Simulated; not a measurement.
# Nd2Sb3Cu2, PBE: a self-consistent calculation at fixed positions

Program: an electronic-structure code (development build), plane waves with its own PAW datasets. The cell is a crystal's, with a point defect. It was generated, and needn't be a real material.

## Input

Lengths are in Å, energies in eV and positions fractional. Keys for the starting density, mixing and convergence are left out.

```yaml
crystal:
  lattice:
    - [4.148892, 0.002436, -0.00783]
    - [0.002436, 4.161994, -0.000775]
    - [-0.018376, -0.001818, 9.829632]
  atoms:
    - { symbol: Nd, position: [0.226068, 0.257444, 0.249824] }
    - { symbol: Nd, position: [0.740127, 0.775337, 0.744994] }
    - { symbol: Sb, position: [0.243538, 0.249839, 0.647364] }
    - { symbol: Sb, position: [0.770225, 0.73942, 0.354778] }
    - { symbol: Sb, position: [0.289565, 0.716768, 0.503726] }
    - { symbol: Cu, position: [0.754987, 0.261214, 0.006915] }
    - { symbol: Cu, position: [0.230449, 0.765132, 0.999792] }
kpoints:
  mp_grid: { grid: [4, 4, 2], shift: [0.5, 0.5, 0.0] }
magnetization:
  spin_polarized: false
scf:
  occupations: { method: fermi_dirac }
  lower_state_search: "off"
hamiltonian:
  pseudopotentials: { kind: paw }
  xc: pbe
basis:
  ecutwfc: 420
```

## Result

- Free energy: -47359.2421 eV per cell, -6765.6060 eV per atom (its zero depends on the PAW datasets)
- Energy extrapolated to zero smearing: -47358.6295 eV per cell
- Valence electrons: 111
- k-points at the start of the run: 16
- Spin: not polarised

Electrons near each atom are the smooth valence density's integral over a sphere (radii in Å: Nd 1.40, Sb 1.40, Cu 1.40). The spheres may overlap, only waves up to 11 Å⁻¹ are summed, and the values aren't ionic charges.

| Atom | Electrons |
|---|---|
| Nd 1 | 11.63 |
| Nd 2 | 11.63 |
| Sb 3 | 13.54 |
| Sb 4 | 13.49 |
| Sb 5 | 13.76 |
| Cu 6 | 18.16 |
| Cu 7 | 18.15 |

Long-wave Fourier components of the smooth valence density, as its integral over the cell times exp(-iG·r), in electrons:

| h k l | d, Å | Re | Im |
|---|---|---|---|
| 0 0 1 | 9.830 | 5.33 | -0.34 |
| 0 0 2 | 4.915 | 19.3 | -2.60 |
| 0 1 0 | 4.162 | -1.62 | 10.6 |
| 1 0 0 | 4.149 | 2.46 | -10.6 |
| 0 1 -1 | 3.833 | 3.89 | -13.0 |
| 0 1 1 | 3.832 | 2.07 | -8.33 |
| 1 0 -1 | 3.828 | 3.04 | 12.6 |
| 1 0 1 | 3.817 | 5.00 | 7.27 |
| 0 0 3 | 3.276 | 39.3 | -1.57 |
| 0 1 -2 | 3.177 | 16.1 | 9.95 |
| 1 0 -2 | 3.176 | 15.4 | -9.63 |
| 0 1 2 | 3.176 | -20.5 | 8.86 |
| 1 0 2 | 3.164 | -17.3 | -7.74 |
| 1 1 0 | 2.940 | 7.38 | -1.28 |

This state isn't known to be the ground state.
